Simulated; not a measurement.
# Ti2C2, HSE06: a self-consistent calculation at fixed positions

Program: an electronic-structure code (development build), plane waves with its own PAW datasets. The cell is strained, with displaced atoms. It was generated, and needn't be a real material.

## Input

Lengths are in Å, energies in eV and positions fractional. Keys for the starting density, mixing and convergence are left out.

```yaml
crystal:
  lattice:
    - [-2.239397, 0.02162, 2.213595]
    - [2.192745, 0.039554, 2.166942]
    - [0.017934, 4.383422, 0.061174]
  atoms:
    - { symbol: Ti, position: [0.967677, 0.07615, 0.516574], spin: 1.0 }
    - { symbol: Ti, position: [0.536957, 0.525918, 0.958096], spin: 1.0 }
    - { symbol: C, position: [0.986969, 0.990175, 0.020734] }
    - { symbol: C, position: [0.478333, 0.440289, 0.503013] }
kpoints:
  mp_grid: { grid: [3, 4, 3], shift: [0, 0, 0] }
magnetization:
  spin_polarized: true
scf:
  occupations: { method: fermi_dirac }
hamiltonian:
  pseudopotentials: { kind: paw }
  xc: hse06
basis:
  ecutwfc: 420
```

## Result

The hybrid ran on the mesh above. Its free energy and density were then corrected to a 6×6×4 mesh, by adding the change that a PBE run showed between the two meshes.

- Free energy: -5502.3818 eV per cell, -1375.5955 eV per atom (its zero depends on the PAW datasets)
- Valence electrons: 32
- k-points at the start of the run: 19
- Spin: collinear, with every site's spin moment under 0.01 μB

Electrons near each atom are the smooth valence density's integral over a sphere (radii in Å: Ti 1.40, C 1.06). The spheres may overlap, only waves up to 11 Å⁻¹ are summed, and the values aren't ionic charges.

| Atom | Electrons |
|---|---|
| Ti 1 | 11.61 |
| Ti 2 | 11.41 |
| C 3 | 3.87 |
| C 4 | 4.03 |

Long-wave Fourier components of the smooth valence density, as its integral over the cell times exp(-iG·r), in electrons:

| h k l | d, Å | Re | Im |
|---|---|---|---|
| 0 0 1 | 4.382 | -0.30 | 3.02 |
| 1 0 0 | 3.148 | 0.06 | 3.14 |
| 0 1 0 | 3.082 | -0.56 | -3.04 |
| 1 0 1 | 2.574 | -8.57 | -0.68 |
| 0 1 1 | 2.552 | -7.60 | 3.44 |
| 1 0 -1 | 2.540 | -7.54 | 1.84 |
| 0 1 -1 | 2.491 | -7.63 | 5.98 |
| 1 -1 0 | 2.216 | 12.6 | 2.63 |
| 0 0 2 | 2.191 | 12.8 | 1.09 |
| 1 1 0 | 2.189 | 12.8 | -2.42 |
| 1 -1 -1 | 1.984 | 1.12 | -4.40 |
| 1 1 1 | 1.981 | 0.34 | 0.64 |
| 1 -1 1 | 1.970 | 0.69 | -1.36 |
| 1 1 -1 | 1.937 | -0.81 | -2.32 |

This state isn't known to be the ground state.
